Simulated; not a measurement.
# Os8O16, r2SCAN +U: a self-consistent calculation at fixed positions

Program: an electronic-structure code (development build), plane waves with its own PAW datasets. The cell is strained, with displaced atoms. It was generated, and needn't be a real material. It carries a charge of +2 e.

## Input

Lengths are in Å, energies in eV and positions fractional. Keys for the starting density, mixing and convergence are left out.

```yaml
crystal:
  lattice:
    - [4.506522, -0.112726, -6.443023]
    - [-0.027221, 4.651498, 0.060429]
    - [4.495333, 0.058284, 6.435115]
  atoms:
    - { symbol: Os, position: [0.99927, 0.005628, 0.011775] }
    - { symbol: Os, position: [0.508676, 0.003094, 0.51175] }
    - { symbol: Os, position: [0.258672, 0.013457, 0.752665] }
    - { symbol: Os, position: [0.745947, 0.019544, 0.240737] }
    - { symbol: Os, position: [0.139217, 0.502951, 0.384743] }
    - { symbol: Os, position: [0.623043, 0.507226, 0.86999] }
    - { symbol: Os, position: [0.37796, 0.493899, 0.141613] }
    - { symbol: Os, position: [0.873349, 0.507947, 0.634971] }
    - { symbol: O, position: [0.171796, 0.304229, 0.160757] }
    - { symbol: O, position: [0.649574, 0.319734, 0.650782] }
    - { symbol: O, position: [0.403028, 0.321025, 0.901739] }
    - { symbol: O, position: [0.897589, 0.301995, 0.400349] }
    - { symbol: O, position: [0.459419, 0.806139, 0.713867] }
    - { symbol: O, position: [0.220403, 0.78402, 0.964805] }
    - { symbol: O, position: [0.954035, 0.824737, 0.205514] }
    - { symbol: O, position: [0.711715, 0.809988, 0.468024] }
    - { symbol: O, position: [0.351613, 0.697786, 0.343582] }
    - { symbol: O, position: [0.106861, 0.709517, 0.591359] }
    - { symbol: O, position: [0.846409, 0.692873, 0.851215] }
    - { symbol: O, position: [0.586275, 0.672246, 0.080379] }
    - { symbol: O, position: [0.282567, 0.188363, 0.527486] }
    - { symbol: O, position: [0.03209, 0.207518, 0.777943] }
    - { symbol: O, position: [0.795268, 0.197167, 0.034557] }
    - { symbol: O, position: [0.52529, 0.178945, 0.268555] }
kpoints:
  mp_grid: { grid: [3, 4, 3], shift: [0.5, 0.5, 0.5] }
magnetization:
  spin_polarized: false
scf:
  occupations: { method: fermi_dirac }
  lower_state_search: "off"
hamiltonian:
  pseudopotentials: { kind: paw }
  xc: r2scan
  hubbard:
    projectors: all-electron-ortho-atomic
    sites: [{ species: Os, l: d, u_eff: 1.18 }]
total_charge: 2
basis:
  ecutwfc: 500
```

## Result

- Free energy: -100275.6651 eV per cell, -4178.1527 eV per atom (its zero depends on the PAW datasets)
- Energy extrapolated to zero smearing: -100275.4492 eV per cell
- Valence electrons: 222
- k-points at the start of the run: 18
- Spin: not polarised

Electrons near each atom are the smooth valence density's integral over a sphere (radii in Å: Os 1.40, O 0.95). The spheres may overlap, only waves up to 11 Å⁻¹ are summed, and the values aren't ionic charges.

| Atom | Electrons |
|---|---|
| Os 1 | 15.24 |
| Os 2 | 15.20 |
| Os 3 | 15.13 |
| Os 4 | 15.15 |
| Os 5 | 14.92 |
| Os 6 | 15.18 |
| Os 7 | 15.36 |
| Os 8 | 14.94 |
| O 9 | 5.79 |
| O 10 | 5.79 |
| O 11 | 5.75 |
| O 12 | 5.69 |
| O 13 | 5.77 |
| O 14 | 5.65 |
| O 15 | 5.76 |
| O 16 | 5.70 |
| O 17 | 5.77 |
| O 18 | 5.70 |
| O 19 | 5.75 |
| O 20 | 5.73 |
| O 21 | 5.75 |
| O 22 | 5.68 |
| O 23 | 5.77 |
| O 24 | 5.76 |

Eigenvalues of the Hubbard occupation matrices (for one spin):

- Os 1 5d: 0.37 0.39 0.61 0.68 0.93
- Os 2 5d: 0.36 0.39 0.61 0.70 0.94
- Os 3 5d: 0.36 0.41 0.56 0.70 0.94
- Os 4 5d: 0.36 0.40 0.57 0.71 0.94
- Os 5 5d: 0.35 0.38 0.63 0.74 0.94
- Os 6 5d: 0.36 0.38 0.64 0.72 0.91
- Os 7 5d: 0.37 0.41 0.58 0.69 0.90
- Os 8 5d: 0.34 0.39 0.58 0.74 0.95

Long-wave Fourier components of the smooth valence density, as the integral over the cell of the density times exp(-iG·r), in electrons:

| h k l | d, Å | Re | Im |
|---|---|---|---|
| 1 0 0 | 7.382 | -3.75 | -0.82 |
| 0 0 1 | 7.372 | 0.39 | 0.43 |
| 1 0 -1 | 6.437 | 2.74 | 2.60 |
| 0 1 0 | 4.650 | -0.81 | -2.02 |
| 1 0 1 | 4.501 | 2.10 | 1.83 |
| 1 -1 0 | 3.979 | 1.64 | 1.95 |
| 0 1 1 | 3.942 | -2.81 | -2.54 |
| 0 1 -1 | 3.924 | 2.37 | 1.69 |
| 1 1 0 | 3.891 | 1.54 | 0.80 |
| 2 0 -1 | 3.876 | 1.02 | 1.90 |
| 1 0 -2 | 3.872 | 0.32 | 0.98 |
| 1 -1 -1 | 3.817 | -0.97 | 1.18 |
| 1 1 -1 | 3.723 | -2.72 | 4.22 |
| 2 0 0 | 3.691 | -2.29 | 2.54 |

This state isn't known to be the ground state.
